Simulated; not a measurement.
# Cu2Sb2, r2SCAN: a self-consistent calculation at fixed positions

Program: an electronic-structure code (development build), plane waves with its own PAW datasets. The cell is a known structure type with other elements put in, at an estimated volume. It was generated, and needn't be a real material.

## Input

Lengths are in Å, energies in eV and positions fractional. Keys for the starting density, mixing and convergence are left out.

```yaml
crystal:
  lattice:
    - [2.913699, 2.135335, 0.0]
    - [2.913699, -2.135335, 0.0]
    - [1.053641, 0.0, -6.309871]
  atoms:
    - { symbol: Cu, position: [0.5, 0.0, 0.0] }
    - { symbol: Cu, position: [0.0, 0.5, 0.5] }
    - { symbol: Sb, position: [0.916, 0.084, 0.25] }
    - { symbol: Sb, position: [0.084, 0.916, 0.75] }
kpoints:
  mp_grid: { grid: [5, 5, 3], shift: [0.0, 0.0, 0.5] }
magnetization:
  spin_polarized: false
scf:
  occupations: { method: fermi_dirac, width: 0.1131 }
  lower_state_search: "off"
hamiltonian:
  pseudopotentials: { kind: paw }
  xc: r2scan
basis:
  ecutwfc: 500
```

## Result

- Free energy: -26258.9492 eV per cell, -6564.7373 eV per atom (its zero depends on the PAW datasets)
- Energy extrapolated to zero smearing: -26258.9041 eV per cell
- Valence electrons: 68
- k-points at the start of the run: 24
- Spin: not polarised

Electrons near each atom are the smooth valence density's integral over a sphere (radii in Å: Cu 1.40, Sb 1.40). The spheres may overlap, only waves up to 11 Å⁻¹ are summed, and the values aren't ionic charges.

| Atom | Electrons |
|---|---|
| Cu 1 | 18.97 |
| Cu 2 | 18.97 |
| Sb 3 | 13.35 |
| Sb 4 | 13.35 |

Long-wave Fourier components of the smooth valence density, as its integral over the cell times exp(-iG·r), in electrons:

| h k l | d, Å | Re | Im |
|---|---|---|---|
| 0 1 0 | 3.428 | 17.0 | 0.00 |
| 1 0 0 | 3.428 | 17.0 | 0.00 |
| 0 0 2 | 3.155 | 11.3 | 0.00 |
| 0 1 1 | 3.144 | 20.5 | 0.00 |
| 1 0 1 | 3.144 | -20.5 | 0.00 |
| 0 1 -1 | 2.895 | 37.4 | 0.00 |
| 1 0 -1 | 2.895 | -37.4 | 0.00 |
| 1 1 0 | 2.874 | -11.5 | 0.00 |
| 0 1 2 | 2.444 | -12.7 | 0.00 |
| 1 0 2 | 2.444 | -12.7 | 0.00 |
| 1 1 2 | 2.324 | -39.1 | 0.00 |
| 0 1 -2 | 2.216 | -11.2 | 0.00 |
| 1 0 -2 | 2.216 | -11.2 | 0.00 |
| 1 -1 0 | 2.135 | -17.7 | 0.00 |

This state isn't known to be the ground state.
